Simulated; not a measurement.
# Al2In4Se8, a composed functional: a self-consistent calculation at fixed positions

Program: an electronic-structure code (development build), plane waves with its own PAW datasets. The cell is a known structure type with other elements put in, at an estimated volume. It was generated, and needn't be a real material.

## Input

Lengths are in Å, energies in eV and positions fractional. Keys for the starting density, mixing and convergence are left out.

```yaml
crystal:
  lattice:
    - [0.0, 5.515029, 5.515029]
    - [5.515029, 0.0, 5.515029]
    - [5.515029, 5.515029, 0.0]
  atoms:
    - { symbol: Al, position: [0.0, 0.0, 0.0] }
    - { symbol: Al, position: [0.25, 0.25, 0.25] }
    - { symbol: In, position: [0.625, 0.625, 0.625] }
    - { symbol: In, position: [0.125, 0.625, 0.625] }
    - { symbol: In, position: [0.625, 0.625, 0.125] }
    - { symbol: In, position: [0.625, 0.125, 0.625] }
    - { symbol: Se, position: [0.384, 0.384, 0.384] }
    - { symbol: Se, position: [0.402, 0.866, 0.866] }
    - { symbol: Se, position: [0.384, 0.384, 0.848] }
    - { symbol: Se, position: [0.866, 0.402, 0.866] }
    - { symbol: Se, position: [0.848, 0.384, 0.384] }
    - { symbol: Se, position: [0.866, 0.866, 0.866] }
    - { symbol: Se, position: [0.384, 0.848, 0.384] }
    - { symbol: Se, position: [0.866, 0.866, 0.402] }
kpoints:
  mp_grid: { grid: [3, 3, 3], shift: [0.0, 0.0, 0.0] }
magnetization:
  spin_polarized: false
scf:
  occupations: { method: gaussian, width: 0.0968 }
  lower_state_search: "off"
hamiltonian:
  pseudopotentials: { kind: paw }
  xc: { exchange: { slater: 0.58, rpbe: 0.42 }, correlation: pbe }
basis:
  ecutwfc: 420
```

## Result

- Free energy: -66186.8646 eV per cell, -4727.6332 eV per atom (its zero depends on the PAW datasets)
- Energy extrapolated to zero smearing: -66186.8407 eV per cell
- Valence electrons: 186
- k-points at the start of the run: 4
- Spin: not polarised

Electrons near each atom are the smooth valence density's integral over a sphere (radii in Å: Al 1.40, In 1.40, Se 1.40). The spheres may overlap, only waves up to 11 Å⁻¹ are summed, and the values aren't ionic charges.

| Atom | Electrons |
|---|---|
| Al 1 | 1.91 |
| Al 2 | 1.91 |
| In 3 | 11.58 |
| In 4 | 11.58 |
| In 5 | 11.58 |
| In 6 | 11.58 |
| Se 7 | 15.11 |
| Se 8 | 15.11 |
| Se 9 | 15.11 |
| Se 10 | 15.11 |
| Se 11 | 15.11 |
| Se 12 | 15.11 |
| Se 13 | 15.11 |
| Se 14 | 15.11 |

Long-wave Fourier components of the smooth valence density, as its integral over the cell times exp(-iG·r), in electrons:

| h k l | d, Å | Re | Im |
|---|---|---|---|
| 0 1 0 | 6.368 | -20.8 | 20.8 |
| 1 0 0 | 6.368 | -20.8 | 20.8 |
| 0 0 1 | 6.368 | -20.8 | 20.8 |
| 1 1 1 | 6.368 | -20.8 | -20.8 |
| 1 -1 0 | 3.900 | 3.16 | 0.00 |
| 0 1 -1 | 3.900 | 3.16 | 0.00 |
| 1 0 -1 | 3.900 | 3.16 | 0.00 |
| 1 2 1 | 3.900 | 3.16 | 0.00 |
| 2 1 1 | 3.900 | 3.16 | 0.00 |
| 1 1 2 | 3.900 | 3.16 | 0.00 |
| 1 -1 1 | 3.326 | 10.3 | -10.3 |
| 1 -1 -1 | 3.326 | 10.3 | 10.3 |
| 0 2 1 | 3.326 | 10.3 | 10.3 |
| 1 1 -1 | 3.326 | 10.3 | -10.3 |

This state isn't known to be the ground state.
